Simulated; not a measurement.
# Pd2Cs2I6, ωPBEh: a self-consistent calculation at fixed positions

Program: an electronic-structure code (development build), plane waves with its own PAW datasets. The cell is a known structure type with other elements put in, then strained and with its atoms displaced. It was generated, and needn't be a real material.

## Input

Lengths are in Å, energies in eV and positions fractional. Keys for the starting density, mixing and convergence are left out.

```yaml
crystal:
  lattice:
    - [3.315947, 3.958175, 5.920096]
    - [3.380137, -3.972397, 5.892983]
    - [8.607949, -0.070607, 0.031925]
  atoms:
    - { symbol: Pd, position: [0.000839, 0.012013, 0.00322] }
    - { symbol: Pd, position: [0.511651, 0.464495, 0.507425] }
    - { symbol: Cs, position: [0.749234, 0.713304, 0.765479] }
    - { symbol: Cs, position: [0.272939, 0.261079, 0.24237] }
    - { symbol: I, position: [0.286181, 0.794972, 0.192737] }
    - { symbol: I, position: [0.191665, 0.740707, 0.833919] }
    - { symbol: I, position: [0.759835, 0.20069, 0.80966] }
    - { symbol: I, position: [0.791911, 0.263757, 0.192269] }
    - { symbol: I, position: [0.749886, 0.703305, 0.342949] }
    - { symbol: I, position: [0.279045, 0.270728, 0.655865] }
kpoints:
  mp_grid: { grid: [2, 2, 1], shift: [0, 0, 0] }
magnetization:
  spin_polarized: false
scf:
  occupations: { method: cold, width: 0.0371 }
hamiltonian:
  pseudopotentials: { kind: paw }
  xc: wpbeh
basis:
  ecutwfc: 420
```

## Result

The hybrid ran on the mesh above. Its free energy and density were then corrected to a 3×3×3 mesh, by adding the change that a PBE run showed between the two meshes.

- Free energy: -70379.4243 eV per cell, -7037.9424 eV per atom (its zero depends on the PAW datasets)
- Valence electrons: 156
- k-points at the start of the run: 4
- Spin: not polarised

Electrons near each atom are the smooth valence density's integral over a sphere (radii in Å: Pd 1.40, Cs 1.40, I 1.40). The spheres may overlap, only waves up to 11 Å⁻¹ are summed, and the values aren't ionic charges.

| Atom | Electrons |
|---|---|
| Pd 1 | 17.35 |
| Pd 2 | 17.01 |
| Cs 3 | 6.68 |
| Cs 4 | 6.68 |
| I 5 | 15.07 |
| I 6 | 15.12 |
| I 7 | 15.14 |
| I 8 | 15.11 |
| I 9 | 15.06 |
| I 10 | 15.12 |

Long-wave Fourier components of the smooth valence density, as its integral over the cell times exp(-iG·r), in electrons:

| h k l | d, Å | Re | Im |
|---|---|---|---|
| 0 0 1 | 7.472 | 8.34 | -0.87 |
| 1 0 0 | 6.601 | 3.15 | 2.28 |
| 0 1 0 | 6.559 | -1.39 | -5.26 |
| 1 1 1 | 6.434 | 11.9 | -3.34 |
| 1 1 0 | 5.894 | 44.9 | -1.33 |
| 0 1 1 | 5.843 | 47.5 | 5.65 |
| 1 0 1 | 5.756 | 45.3 | 0.03 |
| 1 0 -1 | 4.405 | 23.3 | -4.45 |
| 0 1 -1 | 4.343 | 22.0 | 3.76 |
| 1 1 2 | 4.251 | 8.56 | 5.04 |
| 1 -1 0 | 3.965 | 12.3 | -6.42 |
| 1 2 1 | 3.934 | 9.23 | -0.74 |
| 2 1 1 | 3.925 | 12.3 | 7.59 |
| 1 1 -1 | 3.800 | 50.4 | -3.68 |

This state isn't known to be the ground state.
